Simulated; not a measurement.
# V6Pt2, r2SCAN: a self-consistent calculation at fixed positions

Program: an electronic-structure code (development build), plane waves with its own PAW datasets. The cell is a known structure type with other elements put in, at an estimated volume. It was generated, and needn't be a real material.

## Input

Lengths are in Å, energies in eV and positions fractional. Keys for the starting density, mixing and convergence are left out.

```yaml
crystal:
  lattice:
    - [4.917672, 0.0, 0.0]
    - [0.0, 4.917672, 0.0]
    - [0.0, 0.0, 4.917672]
  atoms:
    - { symbol: V, position: [0.25, 0.0, 0.5] }
    - { symbol: V, position: [0.5, 0.75, 0.0] }
    - { symbol: V, position: [0.75, 0.0, 0.5] }
    - { symbol: V, position: [0.5, 0.25, 0.0] }
    - { symbol: V, position: [0.0, 0.5, 0.75] }
    - { symbol: V, position: [0.0, 0.5, 0.25] }
    - { symbol: Pt, position: [0.0, 0.0, 0.0] }
    - { symbol: Pt, position: [0.5, 0.5, 0.5] }
kpoints:
  mp_grid: { grid: [4, 4, 4], shift: [0.5, 0.5, 0.5] }
magnetization:
  spin_polarized: false
scf:
  occupations: { method: fermi_dirac, width: 0.0661 }
  lower_state_search: "off"
hamiltonian:
  pseudopotentials: { kind: paw }
  xc: r2scan
basis:
  ecutwfc: 500
```

## Result

- Free energy: -42579.4203 eV per cell, -5322.4275 eV per atom (its zero depends on the PAW datasets)
- Energy extrapolated to zero smearing: -42579.3518 eV per cell
- Valence electrons: 114
- k-points at the start of the run: 4
- Spin: not polarised

Electrons near each atom are the smooth valence density's integral over a sphere (radii in Å: V 1.40, Pt 1.40). The spheres may overlap, only waves up to 11 Å⁻¹ are summed, and the values aren't ionic charges.

| Atom | Electrons |
|---|---|
| V 1 | 12.27 |
| V 2 | 12.27 |
| V 3 | 12.27 |
| V 4 | 12.27 |
| V 5 | 12.27 |
| V 6 | 12.27 |
| Pt 7 | 17.19 |
| Pt 8 | 17.19 |

Long-wave Fourier components of the smooth valence density, as its integral over the cell times exp(-iG·r), in electrons:

| h k l | d, Å | Re | Im |
|---|---|---|---|
| 0 1 1 | 3.477 | 6.09 | 0.00 |
| 0 1 -1 | 3.477 | 6.09 | 0.00 |
| 1 0 1 | 3.477 | 6.09 | 0.00 |
| 1 0 -1 | 3.477 | 6.09 | 0.00 |
| 1 1 0 | 3.477 | 6.09 | 0.00 |
| 1 -1 0 | 3.477 | 6.09 | 0.00 |
| 0 0 2 | 2.459 | 31.7 | 0.00 |
| 0 2 0 | 2.459 | 31.7 | 0.00 |
| 2 0 0 | 2.459 | 31.7 | 0.00 |
| 0 1 2 | 2.199 | 25.0 | 0.00 |
| 0 1 -2 | 2.199 | 25.0 | 0.00 |
| 0 2 1 | 2.199 | -25.0 | 0.00 |
| 0 2 -1 | 2.199 | -25.0 | 0.00 |
| 1 0 2 | 2.199 | -25.0 | 0.00 |

This state isn't known to be the ground state.
